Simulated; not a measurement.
# O8Mg2Na4Si2, PBE: a self-consistent calculation at fixed positions

Program: an electronic-structure code (development build), plane waves with its own PAW datasets. The cell is strained, with displaced atoms. It was generated, and needn't be a real material.

## Input

Lengths are in Å, energies in eV and positions fractional. Keys for the starting density, mixing and convergence are left out.

```yaml
crystal:
  lattice:
    - [6.834669, -0.082667, -0.0914]
    - [-0.064625, 5.554621, -0.105378]
    - [-0.065854, -0.101106, 5.256177]
  atoms:
    - { symbol: O, position: [0.709009, 0.602537, 0.435937] }
    - { symbol: O, position: [0.226077, 0.365996, 0.943616] }
    - { symbol: O, position: [0.270471, 0.682228, 0.310244] }
    - { symbol: O, position: [0.764426, 0.275505, 0.836106] }
    - { symbol: Mg, position: [0.996743, 0.18788, 0.96603] }
    - { symbol: Mg, position: [0.490692, 0.824785, 0.507385] }
    - { symbol: O, position: [0.925568, 0.202078, 0.35829] }
    - { symbol: O, position: [0.443474, 0.745606, 0.84766] }
    - { symbol: O, position: [0.584194, 0.14749, 0.412631] }
    - { symbol: O, position: [0.056544, 0.862442, 0.938219] }
    - { symbol: Na, position: [0.482362, 0.202962, 0.96723] }
    - { symbol: Na, position: [0.99456, 0.838798, 0.506493] }
    - { symbol: Na, position: [0.753009, 0.663337, 0.981305] }
    - { symbol: Na, position: [0.268879, 0.327563, 0.476018] }
    - { symbol: Si, position: [0.264845, 0.724334, 0.999094] }
    - { symbol: Si, position: [0.761707, 0.314939, 0.496478] }
kpoints:
  mp_grid: { grid: [3, 3, 4], shift: [0.5, 0.5, 0.5] }
magnetization:
  spin_polarized: false
scf:
  occupations: { method: fermi_dirac }
  lower_state_search: "off"
hamiltonian:
  pseudopotentials: { kind: paw }
  xc: pbe
basis:
  ecutwfc: 420
```

## Result

- Free energy: -15619.5801 eV per cell, -976.2238 eV per atom (its zero depends on the PAW datasets)
- Energy extrapolated to zero smearing: -15619.5801 eV per cell
- Valence electrons: 112
- k-points at the start of the run: 18
- Spin: not polarised

Electrons near each atom are the smooth valence density's integral over a sphere (radii in Å: O 0.95, Mg 1.40, Na 1.40, Si 1.40). The spheres may overlap, only waves up to 11 Å⁻¹ are summed, and the values aren't ionic charges.

| Atom | Electrons |
|---|---|
| O 1 | 5.80 |
| O 2 | 5.73 |
| O 3 | 5.83 |
| O 4 | 5.81 |
| Mg 5 | 10.47 |
| Mg 6 | 9.96 |
| O 7 | 5.94 |
| O 8 | 5.97 |
| O 9 | 5.91 |
| O 10 | 5.84 |
| Na 11 | 8.72 |
| Na 12 | 8.47 |
| Na 13 | 8.42 |
| Na 14 | 8.41 |
| Si 15 | 6.82 |
| Si 16 | 7.57 |

Long-wave Fourier components of the smooth valence density, as the integral over the cell of the density times exp(-iG·r), in electrons:

| h k l | d, Å | Re | Im |
|---|---|---|---|
| 1 0 0 | 6.832 | -1.44 | 0.55 |
| 0 1 0 | 5.550 | 1.40 | -2.67 |
| 0 0 1 | 5.252 | 0.74 | 2.54 |
| 1 -1 0 | 4.360 | 3.35 | 6.09 |
| 1 1 0 | 4.257 | 5.30 | -4.22 |
| 1 0 -1 | 4.218 | 9.01 | 0.28 |
| 1 0 1 | 4.111 | 5.12 | -2.33 |
| 0 1 -1 | 3.891 | -2.40 | -10.6 |
| 0 1 1 | 3.743 | -1.80 | -7.69 |
| 2 0 0 | 3.416 | 6.64 | 3.39 |
| 1 1 -1 | 3.385 | -2.16 | -3.19 |
| 1 -1 1 | 3.377 | 5.69 | -2.23 |
| 1 -1 -1 | 3.333 | 2.48 | -5.49 |
| 1 1 1 | 3.235 | 4.78 | -3.30 |

This state isn't known to be the ground state.
